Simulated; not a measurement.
# Cd2F2Yb, r2SCAN: a self-consistent calculation at fixed positions

Program: an electronic-structure code (development build), plane waves with its own PAW datasets. The cell is a known structure type with other elements put in, at an estimated volume. It was generated, and needn't be a real material.

## Input

Lengths are in Å, energies in eV and positions fractional. Keys for the starting density, mixing and convergence are left out.

```yaml
crystal:
  lattice:
    - [2.07904, 3.601001, 0.0]
    - [-2.07904, 3.601001, 0.0]
    - [0.0, 0.0, 6.949713]
  atoms:
    - { symbol: Cd, position: [0.3333, 0.3334, 0.634] }
    - { symbol: Cd, position: [0.6667, 0.6666, 0.366] }
    - { symbol: F, position: [0.3333, 0.3334, 0.2589] }
    - { symbol: F, position: [0.6667, 0.6666, 0.7411] }
    - { symbol: Yb, position: [0.0, 0.0, 0.0] }
kpoints:
  mp_grid: { grid: [5, 5, 3], shift: [0.0, 0.0, 0.5] }
magnetization:
  spin_polarized: false
scf:
  occupations: { method: gaussian, width: 0.128 }
  lower_state_search: standard
hamiltonian:
  pseudopotentials: { kind: paw }
  xc: r2scan
basis:
  ecutwfc: 500
```

## Result

- Free energy: -31962.3793 eV per cell, -6392.4759 eV per atom (its zero depends on the PAW datasets)
- Energy extrapolated to zero smearing: -31962.3787 eV per cell
- Valence electrons: 78
- k-points at the start of the run: 24
- Spin: not polarised

Electrons near each atom are the smooth valence density's integral over a sphere (radii in Å: Cd 1.40, F 0.96, Yb 1.40). The spheres may overlap, only waves up to 11 Å⁻¹ are summed, and the values aren't ionic charges.

| Atom | Electrons |
|---|---|
| Cd 1 | 18.67 |
| Cd 2 | 18.67 |
| F 3 | 6.68 |
| F 4 | 6.68 |
| Yb 5 | 21.89 |

Long-wave Fourier components of the smooth valence density, as its integral over the cell times exp(-iG·r), in electrons:

| h k l | d, Å | Re | Im |
|---|---|---|---|
| 0 0 1 | 6.950 | -3.31 | 0.00 |
| 0 1 0 | 3.601 | -2.95 | 0.00 |
| 1 0 0 | 3.601 | -2.92 | 0.00 |
| 1 1 0 | 3.601 | -2.92 | 0.00 |
| 0 0 2 | 3.475 | 2.66 | 0.00 |
| 0 1 1 | 3.197 | 35.1 | 0.00 |
| 0 1 -1 | 3.197 | 18.3 | 0.00 |
| 1 0 1 | 3.197 | 35.1 | 0.00 |
| 1 0 -1 | 3.197 | 18.3 | 0.00 |
| 1 1 1 | 3.197 | 18.3 | 0.00 |
| 1 1 -1 | 3.197 | 35.1 | 0.00 |
| 0 1 2 | 2.501 | 1.79 | 0.00 |
| 0 1 -2 | 2.501 | 40.2 | 0.00 |
| 1 0 2 | 2.501 | 1.78 | 0.00 |

This state isn't known to be the ground state.
